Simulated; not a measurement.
# SrPb, r2SCAN: a self-consistent calculation at fixed positions

Program: an electronic-structure code (development build), plane waves with its own PAW datasets. The cell is a known structure type with other elements put in, at an estimated volume. It was generated, and needn't be a real material.

## Input

Lengths are in Å, energies in eV and positions fractional. Keys for the starting density, mixing and convergence are left out.

```yaml
crystal:
  lattice:
    - [0.0, 3.032283, 3.032283]
    - [3.032283, 0.0, 3.032283]
    - [3.032283, 3.032283, 0.0]
  atoms:
    - { symbol: Sr, position: [0.0, 0.0, 0.0] }
    - { symbol: Pb, position: [0.5, 0.5, 0.5] }
kpoints:
  mp_grid: { grid: [5, 5, 5], shift: [0.0, 0.0, 0.0] }
magnetization:
  spin_polarized: false
scf:
  occupations: { method: fermi_dirac }
  lower_state_search: "off"
hamiltonian:
  pseudopotentials: { kind: paw }
  xc: r2scan
basis:
  ecutwfc: 500
```

## Result

- Free energy: -15475.4085 eV per cell, -7737.7043 eV per atom (its zero depends on the PAW datasets)
- Energy extrapolated to zero smearing: -15475.3541 eV per cell
- Valence electrons: 24
- k-points at the start of the run: 10
- Spin: not polarised

Electrons near each atom are the smooth valence density's integral over a sphere (radii in Å: Sr 1.40, Pb 1.40). The spheres may overlap, only waves up to 11 Å⁻¹ are summed, and the values aren't ionic charges.

| Atom | Electrons |
|---|---|
| Sr 1 | 8.26 |
| Pb 2 | 12.28 |

Long-wave Fourier components of the smooth valence density, as its integral over the cell times exp(-iG·r), in electrons:

| h k l | d, Å | Re | Im |
|---|---|---|---|
| 0 0 1 | 3.501 | -3.22 | 0.00 |
| 0 1 0 | 3.501 | -3.22 | 0.00 |
| 1 0 0 | 3.501 | -3.22 | 0.00 |
| 1 1 1 | 3.501 | -3.22 | 0.00 |
| 0 1 1 | 3.032 | 12.2 | 0.00 |
| 1 0 1 | 3.032 | 12.2 | 0.00 |
| 1 1 0 | 3.032 | 12.2 | 0.00 |
| 0 1 -1 | 2.144 | 7.51 | 0.00 |
| 1 0 -1 | 2.144 | 7.51 | 0.00 |
| 1 1 2 | 2.144 | 7.51 | 0.00 |
| 1 2 1 | 2.144 | 7.51 | 0.00 |
| 1 -1 0 | 2.144 | 7.51 | 0.00 |
| 2 1 1 | 2.144 | 7.51 | 0.00 |
| 1 1 -1 | 1.829 | -1.72 | 0.00 |

This state isn't known to be the ground state.
